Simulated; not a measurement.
# Bi4Ga2CdS9, PBE: a self-consistent calculation at fixed positions

Program: an electronic-structure code (development build), plane waves with its own PAW datasets. The cell is a known structure type with other elements put in, then strained and with its atoms displaced. It was generated, and needn't be a real material.

## Input

Lengths are in Å, energies in eV and positions fractional. Keys for the starting density, mixing and convergence are left out.

```yaml
crystal:
  lattice:
    - [-0.018906, 3.947631, 0.014615]
    - [6.500679, -2.004821, -0.014539]
    - [2.57923, -0.066632, -14.55681]
  atoms:
    - { symbol: Bi, position: [0.754545, 0.496243, 0.870623] }
    - { symbol: Bi, position: [0.262485, 0.487491, 0.122249] }
    - { symbol: Bi, position: [0.387467, 0.714647, 0.564826] }
    - { symbol: Bi, position: [0.669422, 0.308499, 0.432303] }
    - { symbol: Ga, position: [0.036167, 0.09302, 0.67539] }
    - { symbol: Ga, position: [0.954399, 0.896916, 0.318822] }
    - { symbol: Cd, position: [0.982337, 0.979067, 0.997089] }
    - { symbol: S, position: [0.652192, 0.279322, 0.033671] }
    - { symbol: S, position: [0.336659, 0.720283, 0.968352] }
    - { symbol: S, position: [0.089837, 0.219161, 0.843765] }
    - { symbol: S, position: [0.881056, 0.772901, 0.157413] }
    - { symbol: S, position: [0.970692, 0.996214, 0.504935] }
    - { symbol: S, position: [0.699136, 0.40526, 0.612578] }
    - { symbol: S, position: [0.298881, 0.58897, 0.388654] }
    - { symbol: S, position: [0.407595, 0.822345, 0.728699] }
    - { symbol: S, position: [0.589285, 0.181614, 0.273007] }
kpoints:
  mp_grid: { grid: [5, 3, 2], shift: [0.0, 0.5, 0.0] }
magnetization:
  spin_polarized: false
scf:
  occupations: { method: fermi_dirac }
  lower_state_search: "off"
hamiltonian:
  pseudopotentials: { kind: paw }
  xc: pbe
basis:
  ecutwfc: 420
```

## Result

- Free energy: -73530.3036 eV per cell, -4595.6440 eV per atom (its zero depends on the PAW datasets)
- Energy extrapolated to zero smearing: -73530.2377 eV per cell
- Valence electrons: 160
- k-points at the start of the run: 16
- Spin: not polarised

Electrons near each atom are the smooth valence density's integral over a sphere (radii in Å: Bi 1.40, Ga 1.40, Cd 1.40, S 1.32). The spheres may overlap, only waves up to 11 Å⁻¹ are summed, and the values aren't ionic charges.

| Atom | Electrons |
|---|---|
| Bi 1 | 12.66 |
| Bi 2 | 12.68 |
| Bi 3 | 12.74 |
| Bi 4 | 12.73 |
| Ga 5 | 11.63 |
| Ga 6 | 11.63 |
| Cd 7 | 18.73 |
| S 8 | 5.32 |
| S 9 | 5.38 |
| S 10 | 5.28 |
| S 11 | 5.28 |
| S 12 | 5.34 |
| S 13 | 5.24 |
| S 14 | 5.28 |
| S 15 | 5.22 |
| S 16 | 5.21 |

Long-wave Fourier components of the smooth valence density, as its integral over the cell times exp(-iG·r), in electrons:

| h k l | d, Å | Re | Im |
|---|---|---|---|
| 0 0 1 | 14.554 | 3.91 | 0.48 |
| 0 0 2 | 7.277 | 23.2 | 0.07 |
| 0 1 0 | 6.390 | 5.24 | 2.16 |
| 0 1 1 | 6.270 | 1.28 | 2.29 |
| 0 1 -1 | 5.506 | -4.07 | -0.44 |
| 0 1 2 | 5.283 | 6.53 | 0.75 |
| 0 0 3 | 4.851 | 17.2 | 1.09 |
| 0 1 -2 | 4.431 | -7.65 | 3.48 |
| 0 1 3 | 4.239 | 26.0 | 6.76 |
| 1 -1 0 | 3.780 | 20.0 | 1.31 |
| 1 0 0 | 3.763 | 19.0 | 5.41 |
| 1 -1 -1 | 3.713 | 17.5 | -0.95 |
| 1 0 1 | 3.683 | 16.5 | -0.68 |
| 0 0 4 | 3.638 | -7.23 | -1.45 |

This state isn't known to be the ground state.
